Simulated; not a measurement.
# Pd4Lu4Sn2, PBE: a self-consistent calculation at fixed positions

Program: an electronic-structure code (development build), plane waves with its own PAW datasets. The cell is disordered. It was generated, and needn't be a real material.

## Input

Lengths are in Å, energies in eV and positions fractional. Keys for the starting density, mixing and convergence are left out.

```yaml
crystal:
  lattice:
    - [5.586868, -0.36886, -0.034664]
    - [1.121928, 6.45086, 1.026231]
    - [-0.686051, -0.457236, 5.616389]
  atoms:
    - { symbol: Pd, position: [0.758713, 0.784604, 0.169683] }
    - { symbol: Pd, position: [0.43468, 0.50253, 0.493129] }
    - { symbol: Pd, position: [0.801748, 0.274398, 0.831815] }
    - { symbol: Pd, position: [0.888936, 0.495518, 0.48039] }
    - { symbol: Lu, position: [0.487598, 0.845466, 0.725619] }
    - { symbol: Lu, position: [0.128874, 0.508655, 0.07288] }
    - { symbol: Lu, position: [0.216864, 0.947523, 0.185694] }
    - { symbol: Lu, position: [0.673279, 0.145214, 0.373847] }
    - { symbol: Sn, position: [0.988703, 0.80627, 0.695266] }
    - { symbol: Sn, position: [0.352735, 0.241569, 0.799103] }
kpoints:
  mp_grid: { grid: [3, 3, 3], shift: [0.0, 0.0, 0.5] }
magnetization:
  spin_polarized: true
  magnetic_field: 281.42
scf:
  occupations: { method: fermi_dirac, width: 0.0187 }
hamiltonian:
  pseudopotentials: { kind: paw }
  xc: pbe
basis:
  ecutwfc: 420
```

## Result

- Free energy: -98871.1822 eV per cell, -9887.1182 eV per atom (its zero depends on the PAW datasets)
- Energy extrapolated to zero smearing: -98871.1780 eV per cell
- Valence electrons: 200
- k-points at the start of the run: 14
- Spin: collinear
- Total spin moment of the cell: about 0.3 μB

Electrons near each atom are the smooth valence density's integral over a sphere (radii in Å: Pd 1.40, Lu 1.40, Sn 1.40). The spheres may overlap, only waves up to 11 Å⁻¹ are summed, and the values aren't ionic charges. The spin moments are the program's own, from other spheres that don't overlap.

| Atom | Electrons | Spin moment, μB |
|---|---|---|
| Pd 1 | 17.43 | 0.01 |
| Pd 2 | 17.50 | 0.01 |
| Pd 3 | 17.40 | 0.01 |
| Pd 4 | 17.55 | 0.01 |
| Lu 5 | 23.18 | 0.01 |
| Lu 6 | 23.10 | 0.01 |
| Lu 7 | 22.94 | 0.03 |
| Lu 8 | 23.03 | 0.02 |
| Sn 9 | 12.57 | 0.00 |
| Sn 10 | 12.62 | 0.00 |

Long-wave Fourier components of the smooth valence density, as its integral over the cell times exp(-iG·r), in electrons:

| h k l | d, Å | Re | Im |
|---|---|---|---|
| 0 1 0 | 6.577 | -1.23 | 8.25 |
| 0 0 1 | 5.622 | -6.83 | -4.23 |
| 1 0 0 | 5.523 | -4.25 | 6.38 |
| 1 1 0 | 4.483 | -8.98 | 8.14 |
| 0 1 1 | 4.424 | 11.2 | 1.37 |
| 1 0 -1 | 4.219 | 24.8 | -8.86 |
| 0 1 -1 | 4.137 | 2.96 | 10.1 |
| 1 -1 0 | 4.015 | -35.1 | -1.08 |
| 1 0 1 | 3.710 | 20.5 | -40.6 |
| 1 1 -1 | 3.607 | -31.2 | -0.82 |
| 1 -1 -1 | 3.497 | 11.3 | 7.19 |
| 1 1 1 | 3.410 | -3.11 | -3.43 |
| 0 2 0 | 3.288 | 7.43 | 22.7 |
| 1 -1 1 | 3.078 | -9.66 | 3.40 |

This state isn't known to be the ground state.
